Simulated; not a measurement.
# I4Br6Hf2, r2SCAN: a self-consistent calculation at fixed positions

Program: an electronic-structure code (development build), plane waves with its own PAW datasets. The cell is a known structure type with other elements put in, at an estimated volume. It was generated, and needn't be a real material.

## Input

Lengths are in Å, energies in eV and positions fractional. Keys for the starting density, mixing and convergence are left out.

```yaml
crystal:
  lattice:
    - [0.0, 4.560098, 0.0]
    - [11.354125, -2.280049, 0.0]
    - [1.011691, 0.0, -8.053544]
  atoms:
    - { symbol: I, position: [0.95292, 0.90584, 0.15249] }
    - { symbol: I, position: [0.04708, 0.09416, 0.84751] }
    - { symbol: Br, position: [0.41779, 0.83558, 0.36739] }
    - { symbol: Br, position: [0.58221, 0.16442, 0.63261] }
    - { symbol: Br, position: [0.24833, 0.49666, 0.78522] }
    - { symbol: Br, position: [0.75167, 0.50334, 0.21478] }
    - { symbol: I, position: [0.28786, 0.57572, 0.42929] }
    - { symbol: I, position: [0.71214, 0.42428, 0.57071] }
    - { symbol: Br, position: [0.91672, 0.83344, 0.82037] }
    - { symbol: Br, position: [0.08328, 0.16656, 0.17963] }
    - { symbol: Hf, position: [0.35375, 0.7075, 0.05456] }
    - { symbol: Hf, position: [0.64625, 0.2925, 0.94544] }
kpoints:
  mp_grid: { grid: [4, 2, 3], shift: [0.0, 0.0, 0.5] }
magnetization:
  spin_polarized: false
scf:
  occupations: { method: fermi_dirac }
  lower_state_search: "off"
hamiltonian:
  pseudopotentials: { kind: paw }
  xc: r2scan
basis:
  ecutwfc: 500
```

## Result

- Free energy: -78330.6356 eV per cell, -6527.5530 eV per atom (its zero depends on the PAW datasets)
- Energy extrapolated to zero smearing: -78330.5044 eV per cell
- Valence electrons: 162
- k-points at the start of the run: 14
- Spin: not polarised

Electrons near each atom are the smooth valence density's integral over a sphere (radii in Å: I 1.40, Br 1.40, Hf 1.40). The spheres may overlap, only waves up to 11 Å⁻¹ are summed, and the values aren't ionic charges.

| Atom | Electrons |
|---|---|
| I 1 | 15.04 |
| I 2 | 15.04 |
| Br 3 | 6.08 |
| Br 4 | 6.08 |
| Br 5 | 6.06 |
| Br 6 | 6.06 |
| I 7 | 15.11 |
| I 8 | 15.11 |
| Br 9 | 6.06 |
| Br 10 | 6.06 |
| Hf 11 | 23.38 |
| Hf 12 | 23.38 |

Long-wave Fourier components of the smooth valence density, as its integral over the cell times exp(-iG·r), in electrons:

| h k l | d, Å | Re | Im |
|---|---|---|---|
| 0 1 0 | 11.266 | -14.9 | 0.00 |
| 0 0 1 | 8.053 | 34.5 | 0.00 |
| 0 1 1 | 6.976 | 56.5 | 0.00 |
| 0 1 -1 | 6.196 | -10.4 | 0.00 |
| 0 2 0 | 5.633 | -11.0 | 0.00 |
| 0 2 1 | 4.912 | -37.9 | 0.00 |
| 1 0 0 | 4.470 | -6.36 | 0.00 |
| 1 -1 0 | 4.470 | -6.36 | 0.00 |
| 0 2 -1 | 4.367 | -40.2 | 0.00 |
| 0 0 2 | 4.027 | 24.3 | 0.00 |
| 0 1 2 | 3.951 | -8.15 | 0.00 |
| 1 0 1 | 3.950 | -9.89 | 0.00 |
| 1 -1 -1 | 3.950 | -9.89 | 0.00 |
| 1 1 0 | 3.898 | 67.3 | 0.00 |

This state isn't known to be the ground state.
